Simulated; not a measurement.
# F10Li4Ag2, PBE: a self-consistent calculation at fixed positions

Program: an electronic-structure code (development build), plane waves with its own PAW datasets. The cell is a known structure type with other elements put in, then strained and with its atoms displaced. It was generated, and needn't be a real material.

## Input

Lengths are in Å, energies in eV and positions fractional. Keys for the starting density, mixing and convergence are left out.

```yaml
crystal:
  lattice:
    - [0.066161, 5.192782, -0.01503]
    - [5.188435, -2.529428, -0.004348]
    - [2.933385, 0.058246, -7.263572]
  atoms:
    - { symbol: F, position: [0.216187, 0.994927, 0.750452] }
    - { symbol: F, position: [0.787731, 0.002231, 0.263375] }
    - { symbol: F, position: [0.01394, 0.343234, 0.852494] }
    - { symbol: F, position: [0.67672, 0.652048, 0.642777] }
    - { symbol: F, position: [0.973172, 0.649257, 0.153909] }
    - { symbol: F, position: [0.325331, 0.346257, 0.355652] }
    - { symbol: Li, position: [0.647924, 0.282827, 0.742565] }
    - { symbol: Li, position: [0.367508, 0.726481, 0.748199] }
    - { symbol: Li, position: [0.354825, 0.728567, 0.244293] }
    - { symbol: Li, position: [0.627212, 0.2756, 0.252976] }
    - { symbol: Ag, position: [0.995438, 0.996296, 0.001468] }
    - { symbol: Ag, position: [0.992755, 0.996168, 0.495813] }
    - { symbol: F, position: [0.399218, 0.17395, 0.050034] }
    - { symbol: F, position: [0.2283, 0.827356, 0.4555] }
    - { symbol: F, position: [0.598925, 0.821377, 0.963638] }
    - { symbol: F, position: [0.783464, 0.179022, 0.550525] }
kpoints:
  mp_grid: { grid: [4, 4, 3], shift: [0.0, 0.5, 0.0] }
magnetization:
  spin_polarized: false
scf:
  occupations: { method: fermi_dirac }
  lower_state_search: "off"
hamiltonian:
  pseudopotentials: { kind: paw }
  xc: pbe
basis:
  ecutwfc: 420
```

## Result

- Free energy: -24086.6815 eV per cell, -1505.4176 eV per atom (its zero depends on the PAW datasets)
- Energy extrapolated to zero smearing: -24086.5800 eV per cell
- Valence electrons: 120
- k-points at the start of the run: 24
- Spin: not polarised

Electrons near each atom are the smooth valence density's integral over a sphere (radii in Å: F 0.96, Li 1.40, Ag 1.40). The spheres may overlap, only waves up to 11 Å⁻¹ are summed, and the values aren't ionic charges.

| Atom | Electrons |
|---|---|
| F 1 | 6.69 |
| F 2 | 6.71 |
| F 3 | 6.71 |
| F 4 | 6.72 |
| F 5 | 6.71 |
| F 6 | 6.70 |
| Li 7 | 3.05 |
| Li 8 | 2.91 |
| Li 9 | 2.92 |
| Li 10 | 3.03 |
| Ag 11 | 18.55 |
| Ag 12 | 18.67 |
| F 13 | 6.67 |
| F 14 | 6.69 |
| F 15 | 6.68 |
| F 16 | 6.69 |

Long-wave Fourier components of the smooth valence density, as its integral over the cell times exp(-iG·r), in electrons:

| h k l | d, Å | Re | Im |
|---|---|---|---|
| 0 0 1 | 7.257 | -1.02 | -1.11 |
| 0 1 1 | 4.982 | 0.08 | -0.47 |
| 0 1 0 | 4.836 | 39.7 | 0.61 |
| 1 0 0 | 4.616 | 26.8 | 1.46 |
| 1 -1 0 | 4.534 | 26.1 | 0.09 |
| 1 0 1 | 4.268 | -2.14 | -0.57 |
| 1 -1 -1 | 4.181 | 1.43 | 0.71 |
| 0 1 2 | 3.632 | 37.1 | 2.20 |
| 0 0 2 | 3.628 | 21.3 | 0.06 |
| 1 0 -1 | 3.605 | -0.10 | -0.51 |
| 1 -1 1 | 3.579 | -0.47 | -1.44 |
| 0 1 -1 | 3.467 | -0.42 | 0.69 |
| 1 0 2 | 3.149 | 32.2 | 2.26 |
| 1 -1 -2 | 3.104 | 34.8 | 0.73 |

This state isn't known to be the ground state.
